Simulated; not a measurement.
# Ni6Nb2PbLiPd2, r2SCAN: a self-consistent calculation at fixed positions

Program: an electronic-structure code (development build), plane waves with its own PAW datasets. The cell is a stack of two films. It was generated, and needn't be a real material.

## Input

Lengths are in Å, energies in eV and positions fractional. Keys for the starting density, mixing and convergence are left out.

```yaml
crystal:
  lattice:
    - [4.8698, 0.00256, 0.002991]
    - [0.002333, 4.449933, -0.003378]
    - [0.005364, -0.006648, 8.763863]
  atoms:
    - { symbol: Ni, position: [0.665327, 0.381949, 0.435895] }
    - { symbol: Ni, position: [0.16064, 0.430008, 0.451222] }
    - { symbol: Ni, position: [0.1373, 0.902428, 0.128626] }
    - { symbol: Ni, position: [0.596965, 0.919066, 0.102178] }
    - { symbol: Nb, position: [0.375512, 0.380487, 0.192393] }
    - { symbol: Nb, position: [0.8842, 0.917168, 0.378531] }
    - { symbol: Ni, position: [0.368998, 0.910681, 0.387269] }
    - { symbol: Ni, position: [0.837257, 0.378232, 0.176223] }
    - { symbol: Pb, position: [0.286844, 0.624724, 0.851547] }
    - { symbol: Li, position: [0.812368, 0.109043, 0.874265] }
    - { symbol: Pd, position: [0.28675, 0.088448, 0.66181] }
    - { symbol: Pd, position: [0.818518, 0.590751, 0.682039] }
kpoints:
  mp_grid: { grid: [4, 4, 2], shift: [0.0, 0.0, 0.5] }
magnetization:
  spin_polarized: false
scf:
  occupations: { method: fermi_dirac }
  lower_state_search: "off"
hamiltonian:
  pseudopotentials: { kind: paw }
  xc: r2scan
basis:
  ecutwfc: 500
```

## Result

- Free energy: -70295.6447 eV per cell, -5857.9704 eV per atom (its zero depends on the PAW datasets)
- Energy extrapolated to zero smearing: -70295.5077 eV per cell
- Valence electrons: 187
- k-points at the start of the run: 16
- Spin: not polarised

Electrons near each atom are the smooth valence density's integral over a sphere (radii in Å: Ni 1.38, Nb 1.40, Pb 1.40, Li 1.40, Pd 1.40). The spheres may overlap, only waves up to 11 Å⁻¹ are summed, and the values aren't ionic charges.

| Atom | Electrons |
|---|---|
| Ni 1 | 18.03 |
| Ni 2 | 17.92 |
| Ni 3 | 17.95 |
| Ni 4 | 17.85 |
| Nb 5 | 11.55 |
| Nb 6 | 11.40 |
| Ni 7 | 18.01 |
| Ni 8 | 17.93 |
| Pb 9 | 12.08 |
| Li 10 | 2.64 |
| Pd 11 | 17.25 |
| Pd 12 | 17.24 |

Long-wave Fourier components of the smooth valence density, as its integral over the cell times exp(-iG·r), in electrons:

| h k l | d, Å | Re | Im |
|---|---|---|---|
| 0 0 1 | 8.764 | -22.9 | -38.8 |
| 1 0 0 | 4.870 | -3.20 | -10.4 |
| 0 1 0 | 4.450 | -1.29 | 1.03 |
| 0 0 2 | 4.382 | -5.33 | -16.4 |
| 1 0 1 | 4.259 | 6.06 | 8.14 |
| 1 0 -1 | 4.255 | -7.96 | 1.42 |
| 0 1 -1 | 3.970 | 23.1 | 26.4 |
| 0 1 1 | 3.965 | 9.15 | 4.25 |
| 1 1 0 | 3.287 | -6.34 | -22.4 |
| 1 -1 0 | 3.283 | -21.6 | -22.1 |
| 1 0 2 | 3.259 | 4.40 | -10.8 |
| 1 0 -2 | 3.255 | -16.1 | 4.70 |
| 0 1 -2 | 3.125 | 2.97 | 11.8 |
| 0 1 2 | 3.120 | -0.68 | -16.1 |

This state isn't known to be the ground state.
